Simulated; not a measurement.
# SbO5Tm3, a composed functional: a self-consistent calculation at fixed positions

Program: an electronic-structure code (development build), plane waves with its own PAW datasets. The system is an isolated atom, molecule or cluster in a periodic box.

## Input

Lengths are in Å, energies in eV and positions fractional. Keys for the starting density, mixing and convergence are left out.

```yaml
crystal:
  lattice:
    - [17.556206, 0.0, 0.0]
    - [0.0, 17.556206, 0.0]
    - [0.0, 0.0, 17.556206]
  atoms:
    - { symbol: Sb, position: [0.5, 0.5, 0.5] }
    - { symbol: O, position: [0.609776027, 0.5, 0.564983305] }
    - { symbol: Tm, position: [0.609776027, 0.609776027, 0.64152614] }
    - { symbol: O, position: [0.5, 0.609776027, 0.564983305] }
    - { symbol: Tm, position: [0.609776027, 0.390223973, 0.64152614] }
    - { symbol: O, position: [0.5, 0.390223973, 0.564983305] }
    - { symbol: O, position: [0.609776027, 0.280447946, 0.564983305] }
    - { symbol: Tm, position: [0.390223973, 0.390223973, 0.64152614] }
    - { symbol: O, position: [0.390223973, 0.5, 0.564983305] }
kpoints:
  mp_grid: { grid: [1, 1, 1], shift: [0.0, 0.0, 0.0] }
magnetization:
  spin_polarized: false
scf:
  occupations: { method: fermi_dirac }
  lower_state_search: "off"
hamiltonian:
  pseudopotentials: { kind: paw }
  xc: { exchange: { pbe: 0.77, rpw86: 0.23 }, correlation: pbe }
basis:
  ecutwfc: 420
```

## Result

- Free energy: -48115.7173 eV per cell, -5346.1908 eV per atom (its zero depends on the PAW datasets)
- Energy extrapolated to zero smearing: -48115.0421 eV per cell
- Valence electrons: 114
- k-points at the start of the run: 1
- Spin: not polarised

Electrons near each atom are the smooth valence density's integral over a sphere (radii in Å: Sb 1.40, O 0.95, Tm 1.40). The spheres may overlap, only waves up to 11 Å⁻¹ are summed, and the values aren't ionic charges.

| Atom | Electrons |
|---|---|
| Sb 1 | 12.86 |
| O 2 | 5.56 |
| Tm 3 | 20.82 |
| O 4 | 5.46 |
| Tm 5 | 20.82 |
| O 6 | 5.53 |
| O 7 | 5.31 |
| Tm 8 | 20.82 |
| O 9 | 5.46 |

Long-wave Fourier components of the smooth valence density, as its integral over the cell times exp(-iG·r), in electrons:

| h k l | d, Å | Re | Im |
|---|---|---|---|
| 0 0 1 | 17.556 | -85.3 | 64.0 |
| 0 1 0 | 17.556 | -89.3 | -20.3 |
| 1 0 0 | 17.556 | -93.0 | 18.2 |
| 0 1 1 | 12.414 | 80.6 | -34.1 |
| 0 1 -1 | 12.414 | 54.2 | 63.0 |
| 1 0 1 | 12.414 | 58.4 | -62.5 |
| 1 0 -1 | 12.414 | 83.2 | 37.6 |
| 1 1 0 | 12.414 | 68.7 | 4.02 |
| 1 -1 0 | 12.414 | 78.0 | -27.0 |
| 1 1 1 | 10.136 | -56.3 | 29.1 |
| 1 1 -1 | 10.136 | -53.2 | -36.4 |
| 1 -1 1 | 10.136 | -39.6 | 61.3 |
| 1 -1 -1 | 10.136 | -76.8 | -24.7 |
| 0 0 2 | 8.778 | 21.6 | -84.9 |

This state isn't known to be the ground state.
